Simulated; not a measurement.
# K2LiAlF6, r2SCAN: a self-consistent calculation at fixed positions

Program: an electronic-structure code (development build), plane waves with its own PAW datasets. The cell is a slab in vacuum. It was generated, and needn't be a real material.

## Input

Lengths are in Å, energies in eV and positions fractional. Keys for the starting density, mixing and convergence are left out.

```yaml
crystal:
  lattice:
    - [5.801588, 0.0, 0.0]
    - [-2.950405, 4.914687, 0.0]
    - [0.0, 0.0, 20.54898737]
  atoms:
    - { symbol: K, position: [0.356409, 0.617176, 0.47154905] }
    - { symbol: K, position: [0.025942, 0.93593, 0.58375545] }
    - { symbol: Li, position: [0.67679, 0.264617, 0.51986725] }
    - { symbol: Al, position: [0.050686, 0.973383, 0.41364569] }
    - { symbol: F, position: [0.86217, 0.09809, 0.46440631] }
    - { symbol: F, position: [0.372084, 0.115059, 0.46362252] }
    - { symbol: F, position: [0.502209, 0.461676, 0.58362882] }
    - { symbol: F, position: [0.056751, 0.470499, 0.58635431] }
    - { symbol: F, position: [0.519593, 0.933059, 0.57865125] }
    - { symbol: F, position: [0.903735, 0.669887, 0.46138038] }
kpoints:
  mp_grid: { grid: [4, 4, 1], shift: [0.5, 0.5, 0.0] }
magnetization:
  spin_polarized: false
scf:
  occupations: { method: methfessel_paxton, width: 0.0492 }
  lower_state_search: "off"
hamiltonian:
  pseudopotentials: { kind: paw }
  xc: r2scan
efield:
  axis: 3
  dipole_correction: true
basis:
  ecutwfc: 500
```

## Result

- Free energy: -8694.6366 eV per cell, -869.4637 eV per atom (its zero depends on the PAW datasets)
- Energy extrapolated to zero smearing: -8694.6356 eV per cell
- Valence electrons: 66
- k-points at the start of the run: 8
- Spin: not polarised

Electrons near each atom are the smooth valence density's integral over a sphere (radii in Å: K 1.40, Li 1.40, Al 1.40, F 0.96). The spheres may overlap, only waves up to 11 Å⁻¹ are summed, and the values aren't ionic charges.

| Atom | Electrons |
|---|---|
| K 1 | 7.83 |
| K 2 | 7.80 |
| Li 3 | 3.02 |
| Al 4 | 2.70 |
| F 5 | 6.73 |
| F 6 | 6.73 |
| F 7 | 6.55 |
| F 8 | 6.54 |
| F 9 | 6.57 |
| F 10 | 6.75 |

Long-wave Fourier components of the smooth valence density, as the integral over the cell of the density times exp(-iG·r), in electrons:

| h k l | d, Å | Re | Im |
|---|---|---|---|
| 0 0 1 | 20.549 | -60.2 | 7.54 |
| 0 0 2 | 10.274 | 44.8 | -11.7 |
| 0 0 3 | 6.850 | -24.6 | 10.3 |
| 0 0 4 | 5.137 | 5.10 | -2.85 |
| 1 -1 0 | 5.018 | 0.71 | -0.03 |
| 1 0 0 | 4.974 | 0.94 | -2.33 |
| 0 1 0 | 4.915 | 2.62 | 2.77 |
| 1 -1 1 | 4.875 | -1.60 | -0.49 |
| 1 -1 -1 | 4.875 | 0.97 | 0.51 |
| 1 0 1 | 4.835 | 0.32 | 0.78 |
| 1 0 -1 | 4.835 | -1.33 | 2.99 |
| 0 1 1 | 4.780 | -2.97 | -4.30 |
| 0 1 -1 | 4.780 | -2.04 | -0.49 |
| 1 -1 2 | 4.509 | 1.57 | 0.89 |

This state isn't known to be the ground state.
